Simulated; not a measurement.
# Ni2Ga4Nd2, PBE +U: a self-consistent calculation at fixed positions

Program: an electronic-structure code (development build), plane waves with its own PAW datasets. The cell is strained, with displaced atoms. It was generated, and needn't be a real material.

## Input

Lengths are in Å, energies in eV and positions fractional. Keys for the starting density, mixing and convergence are left out.

```yaml
crystal:
  lattice:
    - [4.18598, -0.020966, 0.017781]
    - [2.136912, -8.813749, 0.011445]
    - [-0.017531, 0.001202, -4.115529]
  atoms:
    - { symbol: Ni, position: [0.4093, 0.174688, 0.496092], spin: 2.0 }
    - { symbol: Ni, position: [0.605833, 0.818814, 0.520252], spin: 2.0 }
    - { symbol: Ga, position: [0.997276, 0.005385, 0.484728] }
    - { symbol: Nd, position: [0.158006, 0.733167, 0.993911], spin: 3.0 }
    - { symbol: Nd, position: [0.869163, 0.273118, 0.987105], spin: 3.0 }
    - { symbol: Ga, position: [0.29838, 0.434663, 0.505039] }
    - { symbol: Ga, position: [0.719799, 0.579446, 0.480842] }
    - { symbol: Ga, position: [0.510903, 0.008412, 0.005407] }
kpoints:
  mp_grid: { grid: [5, 2, 5], shift: [0.5, 0.0, 0.0] }
magnetization:
  spin_polarized: true
scf:
  occupations: { method: fermi_dirac }
hamiltonian:
  pseudopotentials: { kind: paw }
  xc: pbe
  hubbard:
    projectors: all-electron-ortho-atomic
    sites:
      - { species: Nd, l: f, u_eff: 4.55 }
      - { species: Ni, l: d, u_eff: 3.24 }
basis:
  ecutwfc: 420
```

## Result

- Free energy: -41473.1796 eV per cell, -5184.1475 eV per atom (its zero depends on the PAW datasets)
- Energy extrapolated to zero smearing: -41473.0908 eV per cell
- Valence electrons: 116
- k-points at the start of the run: 26
- Spin: collinear
- Total spin moment of the cell: about 6.5 μB

Electrons near each atom are the smooth valence density's integral over a sphere (radii in Å: Ni 1.38, Ga 1.40, Nd 1.40). The spheres may overlap, only waves up to 11 Å⁻¹ are summed, and the values aren't ionic charges. The spin moments are the program's own, from other spheres that don't overlap.

| Atom | Electrons | Spin moment, μB |
|---|---|---|
| Ni 1 | 17.88 | 0.02 |
| Ni 2 | 17.92 | 0.02 |
| Ga 3 | 12.18 | 0.01 |
| Nd 4 | 11.51 | 3.04 |
| Nd 5 | 11.50 | 3.04 |
| Ga 6 | 12.28 | 0.00 |
| Ga 7 | 12.46 | 0.00 |
| Ga 8 | 12.19 | 0.00 |

Long-wave Fourier components of the smooth valence density, as its integral over the cell times exp(-iG·r), in electrons:

| h k l | d, Å | Re | Im |
|---|---|---|---|
| 0 1 0 | 8.803 | 14.5 | 0.29 |
| 0 2 0 | 4.402 | -3.15 | -3.12 |
| 0 0 1 | 4.115 | -33.9 | 0.36 |
| 1 1 0 | 4.081 | -18.8 | 0.95 |
| 1 0 0 | 4.063 | -19.3 | 1.44 |
| 0 1 -1 | 3.729 | 4.13 | -1.03 |
| 0 1 1 | 3.727 | 2.03 | -1.11 |
| 1 2 0 | 3.424 | 1.60 | 0.93 |
| 1 -1 0 | 3.392 | 4.53 | 1.00 |
| 0 2 -1 | 3.007 | -3.78 | 5.12 |
| 0 2 1 | 3.005 | -9.64 | -1.40 |
| 0 3 0 | 2.934 | -7.77 | -3.77 |
| 1 1 -1 | 2.910 | 18.2 | 0.22 |
| 1 0 -1 | 2.903 | 16.0 | -0.34 |

This state isn't known to be the ground state. An open f shell has many self-consistent states, and a run often ends in a higher one.
